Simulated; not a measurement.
# Se2Cu3Cl2O6, PBE: a self-consistent calculation at fixed positions

Program: an electronic-structure code (development build), plane waves with its own PAW datasets. The cell is strained, with displaced atoms. It was generated, and needn't be a real material.

## Input

Lengths are in Å, energies in eV and positions fractional. Keys for the starting density, mixing and convergence are left out.

```yaml
crystal:
  lattice:
    - [4.370442, 3.089254, -0.045224]
    - [4.469779, -3.232008, 0.043678]
    - [2.596505, 0.059822, -7.295591]
  atoms:
    - { symbol: Se, position: [0.849862, 0.843254, 0.737818] }
    - { symbol: Se, position: [0.164269, 0.144673, 0.258848] }
    - { symbol: Cu, position: [0.997771, 0.003447, 0.014443] }
    - { symbol: Cu, position: [0.428419, 0.420744, 0.821445] }
    - { symbol: Cu, position: [0.574381, 0.558751, 0.180001] }
    - { symbol: Cl, position: [0.28745, 0.294383, 0.624988] }
    - { symbol: Cl, position: [0.711868, 0.706201, 0.379017] }
    - { symbol: O, position: [0.71816, 0.110026, 0.848041] }
    - { symbol: O, position: [0.880239, 0.267355, 0.147486] }
    - { symbol: O, position: [0.276753, 0.878705, 0.15099] }
    - { symbol: O, position: [0.119816, 0.714491, 0.842048] }
    - { symbol: O, position: [0.343317, 0.359196, 0.148849] }
    - { symbol: O, position: [0.641513, 0.664096, 0.869873] }
kpoints:
  mp_grid: { grid: [4, 4, 3], shift: [0.0, 0.0, 0.0] }
magnetization:
  spin_polarized: false
scf:
  occupations: { method: fermi_dirac }
  lower_state_search: "off"
hamiltonian:
  pseudopotentials: { kind: paw }
  xc: pbe
basis:
  ecutwfc: 420
```

## Result

- Free energy: -36369.7980 eV per cell, -2797.6768 eV per atom (its zero depends on the PAW datasets)
- Energy extrapolated to zero smearing: -36369.7115 eV per cell
- Valence electrons: 139
- k-points at the start of the run: 26
- Spin: not polarised

Electrons near each atom are the smooth valence density's integral over a sphere (radii in Å: Se 1.40, Cu 1.40, Cl 1.28, O 0.95). The spheres may overlap, only waves up to 11 Å⁻¹ are summed, and the values aren't ionic charges.

| Atom | Electrons |
|---|---|
| Se 1 | 16.66 |
| Se 2 | 16.47 |
| Cu 3 | 18.90 |
| Cu 4 | 18.79 |
| Cu 5 | 18.81 |
| Cl 6 | 6.20 |
| Cl 7 | 6.18 |
| O 8 | 5.74 |
| O 9 | 5.73 |
| O 10 | 5.76 |
| O 11 | 5.75 |
| O 12 | 5.77 |
| O 13 | 5.76 |

Long-wave Fourier components of the smooth valence density, as its integral over the cell times exp(-iG·r), in electrons:

| h k l | d, Å | Re | Im |
|---|---|---|---|
| 0 0 1 | 7.293 | 42.8 | -1.76 |
| 0 1 0 | 5.130 | -1.10 | -1.08 |
| 1 0 0 | 4.939 | -1.85 | -0.46 |
| 0 1 1 | 4.615 | -6.39 | -2.13 |
| 1 0 1 | 4.588 | -6.39 | -0.33 |
| 1 1 1 | 4.287 | -20.4 | -3.50 |
| 1 1 0 | 4.162 | 26.6 | 1.72 |
| 0 1 -1 | 3.873 | 14.4 | -0.03 |
| 1 0 -1 | 3.725 | 13.1 | 1.06 |
| 0 0 2 | 3.647 | -35.7 | -3.10 |
| 1 1 2 | 3.358 | -9.67 | -7.19 |
| 1 0 2 | 3.304 | 13.8 | -2.09 |
| 0 1 2 | 3.271 | 12.6 | -1.54 |
| 1 1 -1 | 3.183 | 81.2 | 3.05 |

This state isn't known to be the ground state.
